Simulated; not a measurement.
# KSmS2, RPBE: a self-consistent calculation at fixed positions

Program: an electronic-structure code (development build), plane waves with its own PAW datasets. The cell is strained, with displaced atoms. It was generated, and needn't be a real material.

## Input

Lengths are in Å, energies in eV and positions fractional. Keys for the starting density, mixing and convergence are left out.

```yaml
crystal:
  lattice:
    - [2.077294, 3.450618, 0.002887]
    - [-1.919521, 3.359528, -0.078998]
    - [0.092508, -2.347914, 7.222649]
  atoms:
    - { symbol: K, position: [0.996614, 0.005946, 0.981913] }
    - { symbol: Sm, position: [0.510389, 0.489102, 0.479703] }
    - { symbol: S, position: [0.215867, 0.250737, 0.687272] }
    - { symbol: S, position: [0.729108, 0.779909, 0.288916] }
kpoints:
  mp_grid: { grid: [5, 5, 3], shift: [0.5, 0.0, 0.0] }
magnetization:
  spin_polarized: false
scf:
  occupations: { method: fermi_dirac }
  lower_state_search: "off"
hamiltonian:
  pseudopotentials: { kind: paw }
  xc: rpbe
basis:
  ecutwfc: 420
```

## Result

- Free energy: -11610.3003 eV per cell, -2902.5751 eV per atom (its zero depends on the PAW datasets)
- Energy extrapolated to zero smearing: -11609.9345 eV per cell
- Valence electrons: 37
- k-points at the start of the run: 38
- Spin: not polarised

Electrons near each atom are the smooth valence density's integral over a sphere (radii in Å: K 1.40, Sm 1.40, S 1.32). The spheres may overlap, only waves up to 11 Å⁻¹ are summed, and the values aren't ionic charges.

| Atom | Electrons |
|---|---|
| K 1 | 7.88 |
| Sm 2 | 13.84 |
| S 3 | 5.44 |
| S 4 | 5.50 |

Long-wave Fourier components of the smooth valence density, as its integral over the cell times exp(-iG·r), in electrons:

| h k l | d, Å | Re | Im |
|---|---|---|---|
| 0 0 1 | 7.191 | -9.43 | -1.12 |
| 0 0 2 | 3.596 | 9.85 | 3.03 |
| 1 0 0 | 3.482 | -3.84 | 0.83 |
| 1 1 -1 | 3.372 | -2.74 | 0.47 |
| 1 0 -1 | 3.318 | 8.72 | -2.95 |
| 0 1 0 | 3.311 | -3.30 | -0.92 |
| 0 1 -1 | 3.264 | 8.78 | -0.33 |
| 1 1 0 | 3.223 | 8.65 | -0.53 |
| 1 0 1 | 2.978 | 18.5 | 2.46 |
| 1 1 -2 | 2.908 | 17.4 | -3.59 |
| 0 1 1 | 2.803 | 17.0 | 1.82 |
| 0 1 -2 | 2.720 | -1.02 | -0.32 |
| 1 0 -2 | 2.693 | -0.44 | 1.59 |
| 1 1 1 | 2.642 | -1.27 | -0.27 |

This state isn't known to be the ground state.
